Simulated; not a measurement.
# O8Ta2Lu2, PBE: a self-consistent calculation at fixed positions

Program: an electronic-structure code (development build), plane waves with its own PAW datasets. The cell is a slab in vacuum. It was generated, and needn't be a real material.

## Input

Lengths are in Å, energies in eV and positions fractional. Keys for the starting density, mixing and convergence are left out.

```yaml
crystal:
  lattice:
    - [5.090365, 0.0, 0.0]
    - [-0.003286, -5.463561, 0.0]
    - [0.0, 0.0, 22.0477419]
  atoms:
    - { symbol: O, position: [0.175627, 0.077703, 0.56534608] }
    - { symbol: O, position: [0.744246, 0.084084, 0.39694385] }
    - { symbol: O, position: [0.683446, 0.917178, 0.51840672] }
    - { symbol: O, position: [0.217179, 0.917274, 0.44824025] }
    - { symbol: O, position: [0.246618, 0.431539, 0.42313204] }
    - { symbol: O, position: [0.657607, 0.428546, 0.54222804] }
    - { symbol: O, position: [0.698912, 0.565669, 0.42066024] }
    - { symbol: O, position: [0.199602, 0.564882, 0.5436853] }
    - { symbol: Ta, position: [0.895389, 0.299262, 0.60216423] }
    - { symbol: Ta, position: [0.957041, 0.689701, 0.48110753] }
    - { symbol: Lu, position: [0.405445, 0.768434, 0.60305615] }
    - { symbol: Lu, position: [0.4543, 0.227115, 0.48098138] }
kpoints:
  mp_grid: { grid: [4, 4, 1], shift: [0.0, 0.5, 0.0] }
magnetization:
  spin_polarized: false
scf:
  occupations: { method: fermi_dirac }
hamiltonian:
  pseudopotentials: { kind: paw }
  xc: pbe
basis:
  ecutwfc: 420
```

## Result

- Free energy: -53865.3000 eV per cell, -4488.7750 eV per atom (its zero depends on the PAW datasets)
- Energy extrapolated to zero smearing: -53865.0747 eV per cell
- Valence electrons: 124
- k-points at the start of the run: 8
- Spin: not polarised

Electrons near each atom are the smooth valence density's integral over a sphere (radii in Å: O 0.95, Ta 1.40, Lu 1.40). The spheres may overlap, only waves up to 11 Å⁻¹ are summed, and the values aren't ionic charges.

| Atom | Electrons |
|---|---|
| O 1 | 5.64 |
| O 2 | 5.17 |
| O 3 | 5.66 |
| O 4 | 5.58 |
| O 5 | 5.46 |
| O 6 | 5.76 |
| O 7 | 5.43 |
| O 8 | 5.78 |
| Ta 9 | 11.03 |
| Ta 10 | 11.43 |
| Lu 11 | 22.91 |
| Lu 12 | 23.30 |

Long-wave Fourier components of the smooth valence density, as the integral over the cell of the density times exp(-iG·r), in electrons:

| h k l | d, Å | Re | Im |
|---|---|---|---|
| 0 0 1 | 22.048 | -111 | 13.0 |
| 0 0 2 | 11.024 | 77.7 | -18.6 |
| 0 0 3 | 7.349 | -37.2 | 14.1 |
| 0 0 4 | 5.512 | 3.64 | -1.83 |
| 0 1 0 | 5.464 | -2.05 | -0.40 |
| 0 1 1 | 5.303 | -6.72 | 1.98 |
| 0 1 -1 | 5.303 | 10.6 | 2.21 |
| 1 0 0 | 5.090 | -22.7 | -10.1 |
| 1 0 1 | 4.960 | 26.6 | 5.66 |
| 1 0 -1 | 4.960 | 14.5 | 13.0 |
| 0 1 2 | 4.895 | 12.4 | -6.53 |
| 0 1 -2 | 4.895 | -15.4 | -6.41 |
| 1 0 2 | 4.622 | -24.3 | -1.73 |
| 1 0 -2 | 4.622 | -5.74 | -12.3 |

This state isn't known to be the ground state.
